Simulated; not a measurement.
# PdLiO2, a composed functional: a self-consistent calculation at fixed positions

Program: an electronic-structure code (development build), plane waves with its own PAW datasets. The cell is a known structure type with other elements put in, then strained and with its atoms displaced. It was generated, and needn't be a real material.

## Input

Lengths are in Å, energies in eV and positions fractional. Keys for the starting density, mixing and convergence are left out.

```yaml
crystal:
  lattice:
    - [3.088657, -0.007371, -0.00357]
    - [-1.550712, 2.686905, -0.001458]
    - [-1.552092, 0.892181, 4.884304]
  atoms:
    - { symbol: Pd, position: [0.002358, 0.975222, 0.992615], spin: 1.0 }
    - { symbol: Li, position: [0.445546, 0.426099, 0.518357] }
    - { symbol: O, position: [0.279065, 0.706937, 0.778627] }
    - { symbol: O, position: [0.741378, 0.218829, 0.236294] }
kpoints:
  mp_grid: { grid: [7, 7, 4], shift: [0, 0, 0] }
magnetization:
  spin_polarized: true
scf:
  occupations: { method: fermi_dirac }
hamiltonian:
  pseudopotentials: { kind: paw }
  xc:
    exchange: pbe
    correlation: pbe
    exx: { coeff: 0.356, omega: 0.21 }
basis:
  ecutwfc: 420
```

## Result

- Free energy: -8313.7286 eV per cell, -2078.4321 eV per atom (its zero depends on the PAW datasets)
- Energy extrapolated to zero smearing: -8313.7286 eV per cell
- Valence electrons: 33
- k-points at the start of the run: 99
- Spin: collinear
- Total spin moment of the cell: about 1.0 μB

Electrons near each atom are the smooth valence density's integral over a sphere (radii in Å: Pd 1.40, Li 1.40, O 0.95). The spheres may overlap, only waves up to 11 Å⁻¹ are summed, and the values aren't ionic charges. The spin moments are the program's own, from other spheres that don't overlap.

| Atom | Electrons | Spin moment, μB |
|---|---|---|
| Pd 1 | 17.47 | 0.59 |
| Li 2 | 2.97 | 0.01 |
| O 3 | 5.71 | 0.16 |
| O 4 | 5.64 | 0.19 |

Long-wave Fourier components of the smooth valence density, as its integral over the cell times exp(-iG·r), in electrons:

| h k l | d, Å | Re | Im |
|---|---|---|---|
| 0 0 1 | 4.884 | 14.0 | 0.86 |
| 0 1 0 | 2.640 | 8.36 | 0.77 |
| 1 -1 -1 | 2.639 | 8.52 | -2.26 |
| 1 0 0 | 2.627 | 7.72 | -0.70 |
| 1 -1 0 | 2.518 | 3.96 | 0.41 |
| 0 1 1 | 2.518 | 3.55 | 1.12 |
| 1 0 -1 | 2.512 | 3.47 | 0.30 |
| 0 0 2 | 2.442 | 3.80 | 1.20 |
| 0 1 -1 | 2.167 | 15.8 | 3.55 |
| 1 -1 -2 | 2.165 | 15.9 | -3.30 |
| 1 0 1 | 2.155 | 16.2 | -0.09 |
| 1 -1 1 | 1.978 | 4.28 | 0.00 |
| 1 0 -2 | 1.977 | 5.14 | -1.61 |
| 0 1 2 | 1.976 | 4.34 | 1.26 |

This state isn't known to be the ground state.
